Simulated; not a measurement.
# Cu2TmGe2, PBE: a self-consistent calculation at fixed positions

Program: an electronic-structure code (development build), plane waves with its own PAW datasets. The cell is strained, with displaced atoms. It was generated, and needn't be a real material.

## Input

Lengths are in Å, energies in eV and positions fractional. Keys for the starting density, mixing and convergence are left out.

```yaml
crystal:
  lattice:
    - [0.018115, 3.906372, 0.040779]
    - [3.924492, 0.018115, 0.029565]
    - [1.933052, 1.909484, -5.051124]
  atoms:
    - { symbol: Cu, position: [0.395703, 0.3941, 0.207104] }
    - { symbol: Cu, position: [0.582644, 0.586166, 0.778815] }
    - { symbol: Tm, position: [0.979817, 0.944788, 0.029144] }
    - { symbol: Ge, position: [0.73163, 0.300316, 0.544012] }
    - { symbol: Ge, position: [0.273335, 0.753057, 0.499414] }
kpoints:
  mp_grid: { grid: [5, 5, 4], shift: [0.0, 0.5, 0.0] }
magnetization:
  spin_polarized: false
scf:
  occupations: { method: fermi_dirac }
  lower_state_search: "off"
hamiltonian:
  pseudopotentials: { kind: paw }
  xc: pbe
basis:
  ecutwfc: 420
```

## Result

- Free energy: -34751.3497 eV per cell, -6950.2699 eV per atom (its zero depends on the PAW datasets)
- Energy extrapolated to zero smearing: -34751.1498 eV per cell
- Valence electrons: 89
- k-points at the start of the run: 51
- Spin: not polarised

Electrons near each atom are the smooth valence density's integral over a sphere (radii in Å: Cu 1.40, Tm 1.40, Ge 1.40). The spheres may overlap, only waves up to 11 Å⁻¹ are summed, and the values aren't ionic charges.

| Atom | Electrons |
|---|---|
| Cu 1 | 18.96 |
| Cu 2 | 19.49 |
| Tm 3 | 20.94 |
| Ge 4 | 13.61 |
| Ge 5 | 13.29 |

Long-wave Fourier components of the smooth valence density, as the integral over the cell of the density times exp(-iG·r), in electrons:

| h k l | d, Å | Re | Im |
|---|---|---|---|
| 0 0 1 | 5.085 | 3.44 | -0.02 |
| 0 1 0 | 3.679 | -12.7 | 4.88 |
| 1 0 0 | 3.671 | -11.7 | 0.47 |
| 0 1 1 | 3.643 | -0.08 | -1.44 |
| 1 0 1 | 3.621 | -5.55 | -3.51 |
| 1 1 1 | 2.781 | 24.3 | 14.9 |
| 1 -1 0 | 2.756 | 25.0 | -5.80 |
| 1 0 -1 | 2.587 | 27.9 | 5.17 |
| 0 1 -1 | 2.584 | 22.5 | 7.43 |
| 0 1 2 | 2.547 | 20.7 | 4.85 |
| 0 0 2 | 2.542 | 5.38 | -11.8 |
| 1 0 2 | 2.534 | 29.6 | -1.95 |
| 1 1 0 | 2.466 | 38.8 | 4.45 |
| 1 -1 -1 | 2.427 | 34.6 | 3.65 |

This state isn't known to be the ground state. Spin polarisation was switched off, and a magnetic state may lie much lower.
